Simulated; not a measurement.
# BrCl3Ir, a composed functional: a self-consistent calculation at fixed positions

Program: an electronic-structure code (development build), plane waves with its own PAW datasets. The cell is a crystal's, with a point defect. It was generated, and needn't be a real material.

## Input

Lengths are in Å, energies in eV and positions fractional. Keys for the starting density, mixing and convergence are left out.

```yaml
crystal:
  lattice:
    - [3.867326, 4.190904, 0.060879]
    - [3.888632, -4.211194, -0.004855]
    - [-0.025154, -0.028106, -3.745049]
  atoms:
    - { symbol: Br, position: [0.207114, 0.820994, 0.507456] }
    - { symbol: Cl, position: [0.797746, 0.218101, 0.549046] }
    - { symbol: Ir, position: [0.001836, 0.979427, 0.045529] }
    - { symbol: Cl, position: [0.276569, 0.257901, 0.089585] }
    - { symbol: Cl, position: [0.696244, 0.704897, 0.942098] }
kpoints:
  mp_grid: { grid: [3, 3, 5], shift: [0.0, 0.5, 0.5] }
magnetization:
  spin_polarized: false
scf:
  occupations: { method: gaussian, width: 0.0182 }
  lower_state_search: "off"
hamiltonian:
  pseudopotentials: { kind: paw }
  xc:
    exchange: { pbe: { weight: 1.0, kappa: 0.46, mu: 0.1988 } }
    correlation: pbe
basis:
  ecutwfc: 420
```

## Result

- Free energy: -17866.8375 eV per cell, -3573.3675 eV per atom (its zero depends on the PAW datasets)
- Energy extrapolated to zero smearing: -17866.8357 eV per cell
- Valence electrons: 45
- k-points at the start of the run: 23
- Spin: not polarised

Electrons near each atom are the smooth valence density's integral over a sphere (radii in Å: Br 1.40, Cl 1.28, Ir 1.40). The spheres may overlap, only waves up to 11 Å⁻¹ are summed, and the values aren't ionic charges.

| Atom | Electrons |
|---|---|
| Br 1 | 6.18 |
| Cl 2 | 6.06 |
| Ir 3 | 16.10 |
| Cl 4 | 6.32 |
| Cl 5 | 6.20 |

Long-wave Fourier components of the smooth valence density, as its integral over the cell times exp(-iG·r), in electrons:

| h k l | d, Å | Re | Im |
|---|---|---|---|
| 0 1 0 | 5.714 | 15.7 | 0.81 |
| 1 0 0 | 5.684 | 14.5 | -0.06 |
| 1 -1 0 | 4.201 | 14.6 | -2.61 |
| 1 1 0 | 3.878 | 11.9 | -1.42 |
| 0 0 1 | 3.744 | 11.0 | -2.58 |
| 1 0 -1 | 3.157 | 10.5 | 2.26 |
| 0 1 1 | 3.132 | 4.83 | -0.67 |
| 0 1 -1 | 3.132 | 8.48 | 5.03 |
| 1 0 1 | 3.098 | 2.28 | -3.02 |
| 0 2 0 | 2.857 | -1.35 | 1.69 |
| 2 0 0 | 2.842 | -0.89 | -0.81 |
| 1 -1 -1 | 2.817 | 19.8 | 2.78 |
| 1 -1 1 | 2.774 | 17.4 | -5.24 |
| 1 1 -1 | 2.713 | -2.55 | 1.40 |

This state isn't known to be the ground state.
